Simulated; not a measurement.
# Ag3Ru2LiO6, PBE with spin-orbit coupling: a self-consistent calculation at fixed positions

Program: an electronic-structure code (development build), plane waves with its own PAW datasets. The cell is a crystal's, with a point defect. It was generated, and needn't be a real material. It carries a charge of +1 e.

## Input

Lengths are in Å, energies in eV and positions fractional. Keys for the starting density, mixing and convergence are left out.

```yaml
crystal:
  lattice:
    - [2.630634, 4.580301, -0.018696]
    - [2.638261, -4.584712, 0.077826]
    - [1.711337, 0.065622, -6.325263]
  atoms:
    - { symbol: Ag, position: [0.360095, 0.655954, 0.011149] }
    - { symbol: Ru, position: [0.664627, 0.337724, 0.014732] }
    - { symbol: Li, position: [0.989211, 0.959217, 0.967703] }
    - { symbol: O, position: [0.363161, 0.359898, 0.909231] }
    - { symbol: O, position: [0.668816, 0.592498, 0.12621] }
    - { symbol: O, position: [0.730727, 0.04643, 0.85181] }
    - { symbol: O, position: [0.937037, 0.256893, 0.203025] }
    - { symbol: O, position: [0.321234, 0.956444, 0.161084] }
    - { symbol: O, position: [0.031724, 0.680046, 0.869734] }
    - { symbol: Ag, position: [0.782486, 0.132561, 0.459913] }
    - { symbol: Ag, position: [0.114661, 0.831267, 0.480105] }
    - { symbol: Ru, position: [0.428897, 0.470129, 0.510609] }
kpoints:
  mp_grid: { grid: [4, 4, 3], shift: [0.0, 0.5, 0.5] }
magnetization:
  noncollinear: true
  spin_orbit: true
scf:
  occupations: { method: fermi_dirac }
hamiltonian:
  pseudopotentials: { kind: paw_fr }
  xc: pbe
total_charge: 1
basis:
  ecutwfc: 420
```

## Result

- Free energy: -38141.6640 eV per cell, -3178.4720 eV per atom (its zero depends on the PAW datasets)
- Energy extrapolated to zero smearing: -38141.4634 eV per cell
- Valence electrons: 127
- k-points at the start of the run: 24
- Spin: spinor wavefunctions, with every site's spin moment under 0.01 μB

Electrons near each atom are the smooth valence density's integral over a sphere (radii in Å: Ag 1.40, Ru 1.40, Li 1.40, O 0.95). The spheres may overlap, only waves up to 11 Å⁻¹ are summed, and the values aren't ionic charges.

| Atom | Electrons |
|---|---|
| Ag 1 | 18.92 |
| Ru 2 | 16.83 |
| Li 3 | 4.39 |
| O 4 | 5.78 |
| O 5 | 5.97 |
| O 6 | 5.57 |
| O 7 | 5.80 |
| O 8 | 5.65 |
| O 9 | 5.65 |
| Ag 10 | 18.67 |
| Ag 11 | 17.90 |
| Ru 12 | 14.44 |

Long-wave Fourier components of the smooth valence density, as the integral over the cell of the density times exp(-iG·r), in electrons:

| h k l | d, Å | Re | Im |
|---|---|---|---|
| 0 0 1 | 6.343 | 6.32 | -9.82 |
| 1 -1 0 | 4.582 | -9.24 | 2.91 |
| 0 1 0 | 4.471 | -6.94 | 0.98 |
| 1 0 0 | 4.444 | -8.92 | 0.42 |
| 1 0 1 | 4.107 | -15.1 | -0.80 |
| 0 1 1 | 4.078 | -22.2 | 0.06 |
| 1 -1 1 | 3.752 | -5.35 | 5.88 |
| 1 -1 -1 | 3.678 | -5.04 | -3.95 |
| 0 1 -1 | 3.340 | -14.8 | 5.58 |
| 1 0 -1 | 3.303 | -18.4 | 0.15 |
| 0 0 2 | 3.171 | 52.7 | 7.31 |
| 1 0 2 | 2.915 | -15.0 | 4.92 |
| 0 1 2 | 2.887 | -7.04 | 14.0 |
| 1 -1 2 | 2.634 | -4.24 | -3.57 |

A later search on this cell and these settings reached a state 38 meV per atom lower, so the state above isn't the ground state.
